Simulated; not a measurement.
# P8Na8, r2SCAN: a self-consistent calculation at fixed positions

Program: an electronic-structure code (development build), plane waves with its own PAW datasets. The cell is a slab in vacuum. It was generated, and needn't be a real material.

## Input

Lengths are in Å, energies in eV and positions fractional. Keys for the starting density, mixing and convergence are left out.

```yaml
crystal:
  lattice:
    - [6.089571, 0.0, 0.0]
    - [0.091753, -9.971899, 0.0]
    - [0.0, 0.0, 18.183058]
  atoms:
    - { symbol: P, position: [0.43856, 0.123994, 0.197135] }
    - { symbol: P, position: [0.099003, 0.60881, 0.264676] }
    - { symbol: P, position: [0.943866, 0.851929, 0.097727] }
    - { symbol: P, position: [0.595601, 0.360203, 0.041677] }
    - { symbol: P, position: [0.335339, 0.269686, 0.118761] }
    - { symbol: P, position: [0.192194, 0.787146, 0.032214] }
    - { symbol: P, position: [0.821097, 0.713243, 0.191955] }
    - { symbol: P, position: [0.720205, 0.199877, 0.26552] }
    - { symbol: Na, position: [0.407393, 0.017169, 0.047967] }
    - { symbol: Na, position: [0.113003, 0.522403, 0.102728] }
    - { symbol: Na, position: [0.954594, 0.948734, 0.263368] }
    - { symbol: Na, position: [0.572787, 0.46617, 0.207183] }
    - { symbol: Na, position: [0.155131, 0.313008, 0.267735] }
    - { symbol: Na, position: [0.388907, 0.822464, 0.180278] }
    - { symbol: Na, position: [0.629051, 0.665141, 0.036537] }
    - { symbol: Na, position: [0.864804, 0.154107, 0.116829] }
kpoints:
  mp_grid: { grid: [3, 2, 1], shift: [0.5, 0.0, 0.0] }
magnetization:
  spin_polarized: false
scf:
  occupations: { method: fermi_dirac }
  lower_state_search: "off"
hamiltonian:
  pseudopotentials: { kind: paw }
  xc: r2scan
basis:
  ecutwfc: 500
```

## Result

- Free energy: -17985.0488 eV per cell, -1124.0655 eV per atom (its zero depends on the PAW datasets)
- Energy extrapolated to zero smearing: -17984.9515 eV per cell
- Valence electrons: 112
- k-points at the start of the run: 4
- Spin: not polarised

Electrons near each atom are the smooth valence density's integral over a sphere (radii in Å: P 1.39, Na 1.40). The spheres may overlap, only waves up to 11 Å⁻¹ are summed, and the values aren't ionic charges.

| Atom | Electrons |
|---|---|
| P 1 | 4.67 |
| P 2 | 4.20 |
| P 3 | 4.71 |
| P 4 | 4.25 |
| P 5 | 4.66 |
| P 6 | 4.65 |
| P 7 | 4.44 |
| P 8 | 4.38 |
| Na 9 | 8.27 |
| Na 10 | 8.23 |
| Na 11 | 8.22 |
| Na 12 | 8.23 |
| Na 13 | 8.24 |
| Na 14 | 8.26 |
| Na 15 | 8.22 |
| Na 16 | 8.26 |

Long-wave Fourier components of the smooth valence density, as its integral over the cell times exp(-iG·r), in electrons:

| h k l | d, Å | Re | Im |
|---|---|---|---|
| 0 0 1 | 18.183 | 54.6 | -77.5 |
| 0 1 0 | 9.972 | 0.93 | 1.06 |
| 0 0 2 | 9.091 | -17.5 | -49.9 |
| 0 1 1 | 8.743 | -3.18 | 6.25 |
| 0 1 -1 | 8.743 | 4.39 | 6.96 |
| 0 1 2 | 6.718 | 4.07 | 9.07 |
| 0 1 -2 | 6.718 | -2.36 | 9.19 |
| 1 0 0 | 6.089 | -1.61 | -3.57 |
| 0 0 3 | 6.061 | -7.54 | -2.84 |
| 1 0 1 | 5.774 | -12.2 | -5.76 |
| 1 0 -1 | 5.774 | -6.92 | 2.99 |
| 1 1 0 | 5.218 | 2.80 | 1.97 |
| 0 1 3 | 5.179 | 6.01 | 0.58 |
| 0 1 -3 | 5.179 | -2.42 | 2.94 |

This state isn't known to be the ground state.
